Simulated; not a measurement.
# O6B2Sc2, a composed functional: a self-consistent calculation at fixed positions

Program: an electronic-structure code (development build), plane waves with its own PAW datasets. The cell is strained, with displaced atoms. It was generated, and needn't be a real material.

## Input

Lengths are in Å, energies in eV and positions fractional. Keys for the starting density, mixing and convergence are left out.

```yaml
crystal:
  lattice:
    - [4.825235, -0.017714, -0.008672]
    - [-2.427959, 4.17144, 0.000596]
    - [-2.427023, 1.391758, 5.147091]
  atoms:
    - { symbol: O, position: [0.920594, 0.752385, 0.738332] }
    - { symbol: O, position: [0.243876, 0.426245, 0.758981] }
    - { symbol: O, position: [0.513537, 0.014373, 0.749712] }
    - { symbol: O, position: [0.999, 0.223848, 0.283286] }
    - { symbol: O, position: [0.75877, 0.554484, 0.24853] }
    - { symbol: O, position: [0.453925, 0.97994, 0.235855] }
    - { symbol: B, position: [0.257367, 0.753439, 0.748156] }
    - { symbol: B, position: [0.772273, 0.267516, 0.242194] }
    - { symbol: Sc, position: [0.002777, 0.999456, 0.00986] }
    - { symbol: Sc, position: [0.472989, 0.482426, 0.49182] }
kpoints:
  mp_grid: { grid: [5, 5, 4], shift: [0.5, 0.5, 0.5] }
magnetization:
  spin_polarized: false
scf:
  occupations: { method: fermi_dirac }
  lower_state_search: "off"
hamiltonian:
  pseudopotentials: { kind: paw }
  xc: { exchange: slater, correlation: lda }
basis:
  ecutwfc: 420
```

## Result

- Free energy: -7821.7958 eV per cell, -782.1796 eV per atom (its zero depends on the PAW datasets)
- Energy extrapolated to zero smearing: -7821.7958 eV per cell
- Valence electrons: 64
- k-points at the start of the run: 50
- Spin: not polarised

Electrons near each atom are the smooth valence density's integral over a sphere (radii in Å: O 0.95, B 1.15, Sc 1.40). The spheres may overlap, only waves up to 11 Å⁻¹ are summed, and the values aren't ionic charges.

| Atom | Electrons |
|---|---|
| O 1 | 5.70 |
| O 2 | 5.77 |
| O 3 | 5.98 |
| O 4 | 6.15 |
| O 5 | 5.83 |
| O 6 | 5.81 |
| B 7 | 4.79 |
| B 8 | 6.16 |
| Sc 9 | 9.92 |
| Sc 10 | 9.76 |

Long-wave Fourier components of the smooth valence density, as the integral over the cell of the density times exp(-iG·r), in electrons:

| h k l | d, Å | Re | Im |
|---|---|---|---|
| 0 0 1 | 5.144 | -0.63 | -0.85 |
| 1 -1 -1 | 4.044 | 0.30 | -2.78 |
| 0 1 0 | 4.021 | 1.64 | -1.11 |
| 1 0 0 | 4.014 | 0.36 | 0.09 |
| 1 -1 0 | 3.677 | 8.21 | -0.17 |
| 1 0 -1 | 3.669 | 3.77 | 1.79 |
| 0 1 1 | 3.661 | 6.44 | 1.02 |
| 1 -1 -2 | 2.841 | 19.8 | -0.02 |
| 0 1 -1 | 2.832 | 18.1 | 1.46 |
| 1 0 1 | 2.824 | 17.2 | -0.59 |
| 0 0 2 | 2.572 | -14.8 | 0.50 |
| 1 0 -2 | 2.484 | -0.50 | -2.74 |
| 1 -1 1 | 2.482 | -1.17 | 0.24 |
| 0 1 2 | 2.477 | 1.34 | -2.47 |

This state isn't known to be the ground state.
